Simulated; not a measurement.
# Rb2O7YCu3, a composed functional: a self-consistent calculation at fixed positions

Program: an electronic-structure code (development build), plane waves with its own PAW datasets. The cell is a known structure type with other elements put in, at an estimated volume. It was generated, and needn't be a real material.

## Input

Lengths are in Å, energies in eV and positions fractional. Keys for the starting density, mixing and convergence are left out.

```yaml
crystal:
  lattice:
    - [3.915346, 0.0, 0.0]
    - [0.0, 4.002878, 0.0]
    - [0.0, 0.0, 11.706133]
  atoms:
    - { symbol: Rb, position: [0.5, 0.5, 0.19257] }
    - { symbol: Rb, position: [0.5, 0.5, 0.80743] }
    - { symbol: O, position: [0.0, 0.5, 0.0] }
    - { symbol: O, position: [0.0, 0.0, 0.16342] }
    - { symbol: O, position: [0.0, 0.0, 0.83658] }
    - { symbol: "Y", position: [0.5, 0.5, 0.5] }
    - { symbol: O, position: [0.5, 0.0, 0.37342] }
    - { symbol: O, position: [0.5, 0.0, 0.62658] }
    - { symbol: Cu, position: [0.0, 0.0, 0.0] }
    - { symbol: Cu, position: [0.0, 0.0, 0.34259] }
    - { symbol: Cu, position: [0.0, 0.0, 0.65741] }
    - { symbol: O, position: [0.0, 0.5, 0.37305] }
    - { symbol: O, position: [0.0, 0.5, 0.62695] }
kpoints:
  mp_grid: { grid: [5, 5, 2], shift: [0.0, 0.5, 0.5] }
magnetization:
  spin_polarized: false
scf:
  occupations: { method: fermi_dirac }
  lower_state_search: "off"
hamiltonian:
  pseudopotentials: { kind: paw }
  xc: { exchange: r2scan, correlation: pbe }
basis:
  ecutwfc: 500
```

## Result

- Free energy: -34285.0340 eV per cell, -2637.3103 eV per atom (its zero depends on the PAW datasets)
- Energy extrapolated to zero smearing: -34284.8695 eV per cell
- Valence electrons: 128
- k-points at the start of the run: 9
- Spin: not polarised

Electrons near each atom are the smooth valence density's integral over a sphere (radii in Å: Rb 1.40, O 0.95, Y 1.40, Cu 1.40). The spheres may overlap, only waves up to 11 Å⁻¹ are summed, and the values aren't ionic charges.

| Atom | Electrons |
|---|---|
| Rb 1 | 7.56 |
| Rb 2 | 7.56 |
| O 3 | 5.50 |
| O 4 | 5.54 |
| O 5 | 5.54 |
| Y 6 | 8.70 |
| O 7 | 5.67 |
| O 8 | 5.67 |
| Cu 9 | 18.79 |
| Cu 10 | 18.75 |
| Cu 11 | 18.75 |
| O 12 | 5.66 |
| O 13 | 5.66 |

Long-wave Fourier components of the smooth valence density, as its integral over the cell times exp(-iG·r), in electrons:

| h k l | d, Å | Re | Im |
|---|---|---|---|
| 0 0 1 | 11.706 | -10.6 | 0.00 |
| 0 0 2 | 5.853 | 1.24 | 0.00 |
| 0 1 0 | 4.003 | 34.7 | 0.00 |
| 1 0 0 | 3.915 | 45.1 | 0.00 |
| 0 0 3 | 3.902 | 40.4 | 0.00 |
| 0 1 1 | 3.788 | 1.30 | 0.00 |
| 0 1 -1 | 3.788 | 1.30 | 0.00 |
| 1 0 1 | 3.713 | 11.4 | 0.00 |
| 1 0 -1 | 3.713 | 11.4 | 0.00 |
| 0 1 2 | 3.304 | -4.78 | 0.00 |
| 0 1 -2 | 3.304 | -4.78 | 0.00 |
| 1 0 2 | 3.254 | 4.63 | 0.00 |
| 1 0 -2 | 3.254 | 4.63 | 0.00 |
| 0 0 4 | 2.926 | -17.7 | 0.00 |

This state isn't known to be the ground state.
